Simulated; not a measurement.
# Cr12Te12, a composed functional: a self-consistent calculation at fixed positions

Program: an electronic-structure code (development build), plane waves with its own PAW datasets. The cell is a slab in vacuum. It was generated, and needn't be a real material.

## Input

Lengths are in Å, energies in eV and positions fractional. Keys for the starting density, mixing and convergence are left out.

```yaml
crystal:
  lattice:
    - [5.840541, 0.0, 0.0]
    - [-0.060021, -7.686938, 0.0]
    - [0.0, 0.0, 19.695145]
  atoms:
    - { symbol: Cr, position: [0.000149, 0.258971, 0.040601] }
    - { symbol: Cr, position: [0.013524, 0.529317, 0.201179] }
    - { symbol: Cr, position: [0.017591, 0.794519, 0.363984] }
    - { symbol: Cr, position: [0.994821, 0.850601, 0.021464] }
    - { symbol: Cr, position: [0.012045, 0.1153, 0.183421] }
    - { symbol: Cr, position: [0.019153, 0.37875, 0.342929] }
    - { symbol: Cr, position: [0.499728, 0.757725, 0.040224] }
    - { symbol: Cr, position: [0.505589, 0.024747, 0.202408] }
    - { symbol: Cr, position: [0.517456, 0.292519, 0.362762] }
    - { symbol: Cr, position: [0.509831, 0.343285, 0.02118] }
    - { symbol: Cr, position: [0.511503, 0.615572, 0.181664] }
    - { symbol: Cr, position: [0.520126, 0.882649, 0.345013] }
    - { symbol: Te, position: [0.237098, 0.807138, 0.140214] }
    - { symbol: Te, position: [0.249318, 0.076148, 0.302541] }
    - { symbol: Te, position: [0.257299, 0.340181, 0.463492] }
    - { symbol: Te, position: [0.772437, 0.560618, 0.081979] }
    - { symbol: Te, position: [0.784496, 0.833548, 0.24329] }
    - { symbol: Te, position: [0.788838, 0.095989, 0.406208] }
    - { symbol: Te, position: [0.275319, 0.30846, 0.139986] }
    - { symbol: Te, position: [0.282859, 0.572455, 0.303462] }
    - { symbol: Te, position: [0.304987, 0.839343, 0.464038] }
    - { symbol: Te, position: [0.732871, 0.05743, 0.082507] }
    - { symbol: Te, position: [0.747889, 0.334711, 0.242991] }
    - { symbol: Te, position: [0.751168, 0.605556, 0.405654] }
kpoints:
  mp_grid: { grid: [3, 3, 1], shift: [0.5, 0.0, 0.0] }
magnetization:
  spin_polarized: false
scf:
  occupations: { method: fermi_dirac }
  lower_state_search: "off"
hamiltonian:
  pseudopotentials: { kind: paw }
  xc: { exchange: rpw86, correlation: lyp }
basis:
  ecutwfc: 420
```

## Result

- Free energy: -125123.1488 eV per cell, -5213.4645 eV per atom (its zero depends on the PAW datasets)
- Energy extrapolated to zero smearing: -125122.3315 eV per cell
- Valence electrons: 360
- k-points at the start of the run: 5
- Spin: not polarised

Electrons near each atom are the smooth valence density's integral over a sphere (radii in Å: Cr 1.40, Te 1.40). The spheres may overlap, only waves up to 11 Å⁻¹ are summed, and the values aren't ionic charges.

| Atom | Electrons |
|---|---|
| Cr 1 | 13.36 |
| Cr 2 | 13.78 |
| Cr 3 | 13.73 |
| Cr 4 | 13.08 |
| Cr 5 | 13.77 |
| Cr 6 | 13.76 |
| Cr 7 | 13.36 |
| Cr 8 | 13.75 |
| Cr 9 | 13.69 |
| Cr 10 | 13.07 |
| Cr 11 | 13.75 |
| Cr 12 | 13.76 |
| Te 13 | 14.49 |
| Te 14 | 14.50 |
| Te 15 | 14.10 |
| Te 16 | 14.47 |
| Te 17 | 14.49 |
| Te 18 | 14.32 |
| Te 19 | 14.50 |
| Te 20 | 14.51 |
| Te 21 | 14.10 |
| Te 22 | 14.47 |
| Te 23 | 14.52 |
| Te 24 | 14.35 |

Long-wave Fourier components of the smooth valence density, as its integral over the cell times exp(-iG·r), in electrons:

| h k l | d, Å | Re | Im |
|---|---|---|---|
| 0 0 1 | 19.695 | 22.0 | -232 |
| 0 0 2 | 9.848 | -10.0 | -2.54 |
| 0 1 0 | 7.687 | 1.05 | 0.58 |
| 0 1 1 | 7.161 | -0.21 | -0.85 |
| 0 1 -1 | 7.161 | -0.64 | -0.01 |
| 0 0 3 | 6.565 | 23.4 | -66.8 |
| 0 1 2 | 6.059 | 0.67 | 1.39 |
| 0 1 -2 | 6.059 | 0.40 | -0.12 |
| 1 0 0 | 5.840 | -2.44 | 0.84 |
| 1 0 1 | 5.599 | 5.46 | 19.9 |
| 1 0 -1 | 5.599 | 0.53 | 20.6 |
| 1 0 2 | 5.023 | -1.41 | 0.73 |
| 1 0 -2 | 5.023 | -5.74 | 1.81 |
| 0 1 3 | 4.992 | 1.85 | -1.62 |

This state isn't known to be the ground state.
